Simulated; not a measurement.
# Se2H4, a composed functional: a self-consistent calculation at fixed positions

Program: an electronic-structure code (development build), plane waves with its own PAW datasets. The cell is disordered. It was generated, and needn't be a real material.

## Input

Lengths are in Å, energies in eV and positions fractional. Keys for the starting density, mixing and convergence are left out.

```yaml
crystal:
  lattice:
    - [4.399243, -0.31377, -0.612638]
    - [0.610998, 5.883557, 0.117994]
    - [-0.294811, 0.014986, 4.388556]
  atoms:
    - { symbol: Se, position: [0.404666, 0.851987, 0.783742] }
    - { symbol: Se, position: [0.969905, 0.200408, 0.19205] }
    - { symbol: H, position: [0.539985, 0.424631, 0.452795] }
    - { symbol: H, position: [0.793501, 0.683036, 0.407783] }
    - { symbol: H, position: [0.929426, 0.593173, 0.856949] }
    - { symbol: H, position: [0.312716, 0.314092, 0.758572] }
kpoints:
  mp_grid: { grid: [4, 3, 4], shift: [0.0, 0.5, 0.0] }
magnetization:
  spin_polarized: false
scf:
  occupations: { method: fermi_dirac, width: 0.028 }
  lower_state_search: "off"
hamiltonian:
  pseudopotentials: { kind: paw }
  xc: { exchange: slater, correlation: vwn5 }
basis:
  ecutwfc: 420
```

## Result

- Free energy: -10819.7785 eV per cell, -1803.2964 eV per atom (its zero depends on the PAW datasets)
- Energy extrapolated to zero smearing: -10819.7722 eV per cell
- Valence electrons: 36
- k-points at the start of the run: 26
- Spin: not polarised

Electrons near each atom are the smooth valence density's integral over a sphere (radii in Å: Se 1.40, H 0.66). The spheres may overlap, only waves up to 11 Å⁻¹ are summed, and the values aren't ionic charges.

| Atom | Electrons |
|---|---|
| Se 1 | 14.43 |
| Se 2 | 14.43 |
| H 3 | 0.38 |
| H 4 | 0.37 |
| H 5 | 0.37 |
| H 6 | 0.37 |

Long-wave Fourier components of the smooth valence density, as the integral over the cell of the density times exp(-iG·r), in electrons:

| h k l | d, Å | Re | Im |
|---|---|---|---|
| 0 1 0 | 5.912 | 10.7 | -2.06 |
| 1 0 0 | 4.357 | 1.88 | -4.37 |
| 0 0 1 | 4.305 | 6.50 | 1.21 |
| 1 1 0 | 3.564 | 4.14 | -21.7 |
| 0 1 1 | 3.519 | -16.1 | 1.17 |
| 1 -1 0 | 3.453 | -8.43 | 14.1 |
| 0 1 -1 | 3.443 | 22.1 | -5.12 |
| 1 0 -1 | 3.433 | -6.33 | 18.7 |
| 1 1 -1 | 2.979 | 0.12 | 0.32 |
| 1 -1 -1 | 2.959 | -9.06 | 15.9 |
| 0 2 0 | 2.956 | -11.9 | 3.93 |
| 1 0 1 | 2.791 | 10.4 | -18.4 |
| 1 1 1 | 2.559 | 2.37 | -10.3 |
| 1 -1 1 | 2.489 | 3.69 | -5.53 |

This state isn't known to be the ground state.
